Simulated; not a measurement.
# Zr2B2, PBE: a self-consistent calculation at fixed positions

Program: an electronic-structure code (development build), plane waves with its own PAW datasets. The cell is strained, with displaced atoms. It was generated, and needn't be a real material.

## Input

Lengths are in Å, energies in eV and positions fractional. Keys for the starting density, mixing and convergence are left out.

```yaml
crystal:
  lattice:
    - [-4.513643, 2.212156, 2.325724]
    - [2.211805, -0.039114, 2.274805]
    - [2.24555, 2.262473, -0.072859]
  atoms:
    - { symbol: Zr, position: [0.999112, 0.920232, 0.070312] }
    - { symbol: Zr, position: [0.508343, 0.469971, 0.540836] }
    - { symbol: B, position: [0.253211, 0.774581, 0.796763] }
    - { symbol: B, position: [0.762345, 0.275906, 0.172947] }
kpoints:
  mp_grid: { grid: [4, 6, 6], shift: [0.0, 0.0, 0.0] }
magnetization:
  spin_polarized: false
scf:
  occupations: { method: cold, width: 0.0166 }
  lower_state_search: "off"
hamiltonian:
  pseudopotentials: { kind: paw }
  xc: pbe
basis:
  ecutwfc: 420
```

## Result

- Free energy: -8677.8395 eV per cell, -2169.4599 eV per atom (its zero depends on the PAW datasets)
- Energy extrapolated to zero smearing: -8677.8395 eV per cell
- Valence electrons: 30
- k-points at the start of the run: 76
- Spin: not polarised

Electrons near each atom are the smooth valence density's integral over a sphere (radii in Å: Zr 1.40, B 1.15). The spheres may overlap, only waves up to 11 Å⁻¹ are summed, and the values aren't ionic charges.

| Atom | Electrons |
|---|---|
| Zr 1 | 10.89 |
| Zr 2 | 10.75 |
| B 3 | 3.21 |
| B 4 | 3.42 |

Long-wave Fourier components of the smooth valence density, as its integral over the cell times exp(-iG·r), in electrons:

| h k l | d, Å | Re | Im |
|---|---|---|---|
| 1 0 0 | 5.218 | 0.16 | 0.54 |
| 0 1 0 | 2.773 | -0.57 | 1.59 |
| 0 0 1 | 2.762 | 0.74 | -0.88 |
| 1 -1 -1 | 2.686 | -1.04 | -0.40 |
| 1 0 -1 | 2.677 | 7.60 | 3.70 |
| 1 -1 0 | 2.625 | 7.03 | -3.93 |
| 2 0 0 | 2.609 | 7.69 | -0.24 |
| 0 1 1 | 2.567 | 7.70 | 0.08 |
| 1 1 0 | 2.304 | 9.38 | 2.07 |
| 1 0 1 | 2.259 | 8.88 | -2.69 |
| 2 -1 -1 | 2.242 | 9.23 | -0.40 |
| 2 0 -1 | 2.125 | -0.93 | 1.12 |
| 2 -1 0 | 2.069 | -0.30 | -0.64 |
| 1 1 1 | 2.048 | 0.41 | 0.53 |

This state isn't known to be the ground state.
